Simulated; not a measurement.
# Si3Nd3Pt6, PBE: a self-consistent calculation at fixed positions

Program: an electronic-structure code (development build), plane waves with its own PAW datasets. The cell is a known structure type with other elements put in, then strained and with its atoms displaced. It was generated, and needn't be a real material.

## Input

Lengths are in Å, energies in eV and positions fractional. Keys for the starting density, mixing and convergence are left out.

```yaml
crystal:
  lattice:
    - [5.468719, -0.096505, -0.037057]
    - [-2.817935, 4.79977, 0.254778]
    - [-0.052998, 0.390152, 7.920749]
  atoms:
    - { symbol: Si, position: [0.501225, 0.007476, 0.50254] }
    - { symbol: Si, position: [0.48859, 0.507202, 0.839175] }
    - { symbol: Si, position: [0.991049, 0.494355, 0.170682] }
    - { symbol: Nd, position: [0.526921, 0.014336, 0.99873] }
    - { symbol: Nd, position: [0.521906, 0.534046, 0.33607] }
    - { symbol: Nd, position: [0.973885, 0.488262, 0.668516] }
    - { symbol: Pt, position: [0.158986, 0.317761, 0.991738] }
    - { symbol: Pt, position: [0.826487, 0.12641, 0.31506] }
    - { symbol: Pt, position: [0.68818, 0.830705, 0.681854] }
    - { symbol: Pt, position: [0.834691, 0.693858, 0.992634] }
    - { symbol: Pt, position: [0.176731, 0.883347, 0.327801] }
    - { symbol: Pt, position: [0.29962, 0.123848, 0.66667] }
kpoints:
  mp_grid: { grid: [4, 4, 3], shift: [0.0, 0.0, 0.0] }
magnetization:
  spin_polarized: false
scf:
  occupations: { method: fermi_dirac }
  lower_state_search: "off"
hamiltonian:
  pseudopotentials: { kind: paw }
  xc: pbe
basis:
  ecutwfc: 420
```

## Result

- Free energy: -99036.8442 eV per cell, -8253.0703 eV per atom (its zero depends on the PAW datasets)
- Energy extrapolated to zero smearing: -99035.9748 eV per cell
- Valence electrons: 162
- k-points at the start of the run: 26
- Spin: not polarised

Electrons near each atom are the smooth valence density's integral over a sphere (radii in Å: Si 1.40, Nd 1.40, Pt 1.40). The spheres may overlap, only waves up to 11 Å⁻¹ are summed, and the values aren't ionic charges.

| Atom | Electrons |
|---|---|
| Si 1 | 5.74 |
| Si 2 | 7.06 |
| Si 3 | 5.34 |
| Nd 4 | 11.69 |
| Nd 5 | 11.66 |
| Nd 6 | 11.65 |
| Pt 7 | 17.59 |
| Pt 8 | 17.64 |
| Pt 9 | 17.70 |
| Pt 10 | 17.53 |
| Pt 11 | 17.36 |
| Pt 12 | 17.36 |

Long-wave Fourier components of the smooth valence density, as its integral over the cell times exp(-iG·r), in electrons:

| h k l | d, Å | Re | Im |
|---|---|---|---|
| 0 0 1 | 7.891 | 3.57 | 1.46 |
| 1 -1 0 | 4.805 | 11.9 | -0.09 |
| 0 1 0 | 4.732 | 15.1 | 2.67 |
| 1 0 0 | 4.665 | 6.05 | 4.40 |
| 0 1 1 | 4.247 | -14.2 | -5.60 |
| 1 -1 -1 | 4.217 | 3.70 | -4.33 |
| 1 0 1 | 4.086 | 6.57 | -4.40 |
| 1 -1 1 | 4.000 | 7.76 | 13.3 |
| 1 0 -1 | 3.948 | 6.21 | 9.49 |
| 0 0 2 | 3.946 | -5.32 | 2.26 |
| 0 1 -1 | 3.893 | -11.2 | 2.30 |
| 0 1 2 | 3.189 | -11.7 | -1.39 |
| 1 -1 -2 | 3.142 | 4.86 | -1.39 |
| 1 0 2 | 3.072 | 1.63 | -0.84 |

This state isn't known to be the ground state.
